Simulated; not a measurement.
# O4F4Sb4, a composed functional: a self-consistent calculation at fixed positions

Program: an electronic-structure code (development build), plane waves with its own PAW datasets. The cell is a slab in vacuum. It was generated, and needn't be a real material.

## Input

Lengths are in Å, energies in eV and positions fractional. Keys for the starting density, mixing and convergence are left out.

```yaml
crystal:
  lattice:
    - [5.543016, 0.0, 0.0]
    - [-0.044952, -4.161656, 0.0]
    - [0.0, 0.0, 17.476733]
  atoms:
    - { symbol: O, position: [0.094785, 0.71793, 0.203748] }
    - { symbol: O, position: [0.584231, 0.196834, 0.407556] }
    - { symbol: O, position: [0.4225, 0.672092, 0.461525] }
    - { symbol: O, position: [0.898677, 0.23814, 0.148772] }
    - { symbol: F, position: [0.055647, 0.199793, 0.315848] }
    - { symbol: F, position: [0.556951, 0.685169, 0.297002] }
    - { symbol: F, position: [0.456383, 0.253514, 0.061438] }
    - { symbol: F, position: [0.93333, 0.736663, 0.041346] }
    - { symbol: Sb, position: [0.206129, 0.233444, 0.210245] }
    - { symbol: Sb, position: [0.708172, 0.699218, 0.401312] }
    - { symbol: Sb, position: [0.271585, 0.176975, 0.474361] }
    - { symbol: Sb, position: [0.786495, 0.731755, 0.145474] }
kpoints:
  mp_grid: { grid: [3, 4, 1], shift: [0.0, 0.5, 0.0] }
magnetization:
  spin_polarized: false
scf:
  occupations: { method: fermi_dirac }
  lower_state_search: "off"
hamiltonian:
  pseudopotentials: { kind: paw }
  xc: { exchange: r2scan, correlation: pbe }
basis:
  ecutwfc: 500
```

## Result

- Free energy: -31503.5119 eV per cell, -2625.2927 eV per atom (its zero depends on the PAW datasets)
- Energy extrapolated to zero smearing: -31503.3819 eV per cell
- Valence electrons: 112
- k-points at the start of the run: 6
- Spin: not polarised

Electrons near each atom are the smooth valence density's integral over a sphere (radii in Å: O 0.95, F 0.96, Sb 1.40). The spheres may overlap, only waves up to 11 Å⁻¹ are summed, and the values aren't ionic charges.

| Atom | Electrons |
|---|---|
| O 1 | 5.79 |
| O 2 | 5.72 |
| O 3 | 5.79 |
| O 4 | 5.75 |
| F 5 | 6.74 |
| F 6 | 6.72 |
| F 7 | 6.53 |
| F 8 | 6.69 |
| Sb 9 | 13.08 |
| Sb 10 | 13.25 |
| Sb 11 | 12.87 |
| Sb 12 | 13.11 |

Long-wave Fourier components of the smooth valence density, as its integral over the cell times exp(-iG·r), in electrons:

| h k l | d, Å | Re | Im |
|---|---|---|---|
| 0 0 1 | 17.477 | -10.7 | -69.3 |
| 0 0 2 | 8.738 | 3.51 | -2.37 |
| 0 0 3 | 5.826 | -21.2 | -25.3 |
| 1 0 0 | 5.543 | 0.23 | 1.04 |
| 1 0 1 | 5.283 | 22.0 | 2.67 |
| 1 0 -1 | 5.283 | 14.9 | 15.3 |
| 1 0 2 | 4.681 | -16.1 | -17.0 |
| 1 0 -2 | 4.681 | -14.4 | 18.3 |
| 0 0 4 | 4.369 | -0.91 | 20.5 |
| 0 1 0 | 4.162 | -1.24 | -0.26 |
| 0 1 1 | 4.048 | -1.43 | 6.15 |
| 0 1 -1 | 4.048 | -3.09 | 1.84 |
| 1 0 3 | 4.016 | 14.4 | 24.8 |
| 1 0 -3 | 4.016 | -25.2 | -0.81 |

This state isn't known to be the ground state.
